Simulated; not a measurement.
# In2Be2O10P2, a composed functional: a self-consistent calculation at fixed positions

Program: an electronic-structure code (development build), plane waves with its own PAW datasets. The cell is a known structure type with other elements put in, at an estimated volume. It was generated, and needn't be a real material.

## Input

Lengths are in Å, energies in eV and positions fractional. Keys for the starting density, mixing and convergence are left out.

```yaml
crystal:
  lattice:
    - [3.744678, 5.384621, 0.0]
    - [-3.552119, 5.384621, 0.0]
    - [-1.796762, -0.530237, 4.718529]
  atoms:
    - { symbol: In, position: [0.9552, 0.275, 0.8972] }
    - { symbol: In, position: [0.0448, 0.725, 0.1028] }
    - { symbol: Be, position: [0.725, 0.1388, 0.323] }
    - { symbol: Be, position: [0.275, 0.8612, 0.677] }
    - { symbol: O, position: [0.926, 0.003, 0.7331] }
    - { symbol: O, position: [0.074, 0.997, 0.2669] }
    - { symbol: P, position: [0.3761, 0.3219, 0.6492] }
    - { symbol: P, position: [0.6239, 0.6781, 0.3508] }
    - { symbol: O, position: [0.236, 0.555, 0.614] }
    - { symbol: O, position: [0.764, 0.445, 0.386] }
    - { symbol: O, position: [0.2954, 0.1625, 0.757] }
    - { symbol: O, position: [0.7046, 0.8375, 0.243] }
    - { symbol: O, position: [0.458, 0.25, 0.399] }
    - { symbol: O, position: [0.542, 0.75, 0.601] }
    - { symbol: O, position: [0.5919, 0.2893, 0.9002] }
    - { symbol: O, position: [0.4081, 0.7107, 0.0998] }
kpoints:
  mp_grid: { grid: [3, 3, 4], shift: [0.0, 0.0, 0.5] }
magnetization:
  spin_polarized: false
scf:
  occupations: { method: fermi_dirac, width: 0.0465 }
  lower_state_search: "off"
hamiltonian:
  pseudopotentials: { kind: paw }
  xc: { exchange: b88, correlation: pbe }
basis:
  ecutwfc: 420
```

## Result

- Free energy: -18624.2161 eV per cell, -1164.0135 eV per atom (its zero depends on the PAW datasets)
- Energy extrapolated to zero smearing: -18624.2032 eV per cell
- Valence electrons: 100
- k-points at the start of the run: 18
- Spin: not polarised

Electrons near each atom are the smooth valence density's integral over a sphere (radii in Å: In 1.40, Be 1.31, O 0.95, P 1.39). The spheres may overlap, only waves up to 11 Å⁻¹ are summed, and the values aren't ionic charges.

| Atom | Electrons |
|---|---|
| In 1 | 11.33 |
| In 2 | 11.33 |
| Be 3 | 1.81 |
| Be 4 | 1.81 |
| O 5 | 5.63 |
| O 6 | 5.63 |
| P 7 | 11.02 |
| P 8 | 11.02 |
| O 9 | 6.03 |
| O 10 | 6.03 |
| O 11 | 5.98 |
| O 12 | 5.98 |
| O 13 | 5.85 |
| O 14 | 5.85 |
| O 15 | 5.89 |
| O 16 | 5.89 |

Long-wave Fourier components of the smooth valence density, as its integral over the cell times exp(-iG·r), in electrons:

| h k l | d, Å | Re | Im |
|---|---|---|---|
| 0 1 0 | 5.814 | -0.86 | 0.00 |
| 1 0 0 | 5.694 | 2.63 | 0.00 |
| 1 1 0 | 5.351 | 9.45 | 0.00 |
| 0 0 1 | 4.718 | 2.57 | 0.00 |
| 1 0 -1 | 4.502 | 7.59 | 0.00 |
| 0 1 1 | 4.191 | 23.4 | 0.00 |
| 1 1 -1 | 3.753 | 5.58 | 0.00 |
| 1 -1 0 | 3.411 | 6.33 | 0.00 |
| 1 -1 -1 | 3.393 | 1.33 | 0.00 |
| 1 1 1 | 3.358 | 8.15 | 0.00 |
| 0 1 -1 | 3.296 | -14.8 | 0.00 |
| 1 2 0 | 3.192 | -1.48 | 0.00 |
| 2 1 0 | 3.132 | 18.9 | 0.00 |
| 1 0 1 | 3.128 | 18.9 | 0.00 |

This state isn't known to be the ground state.
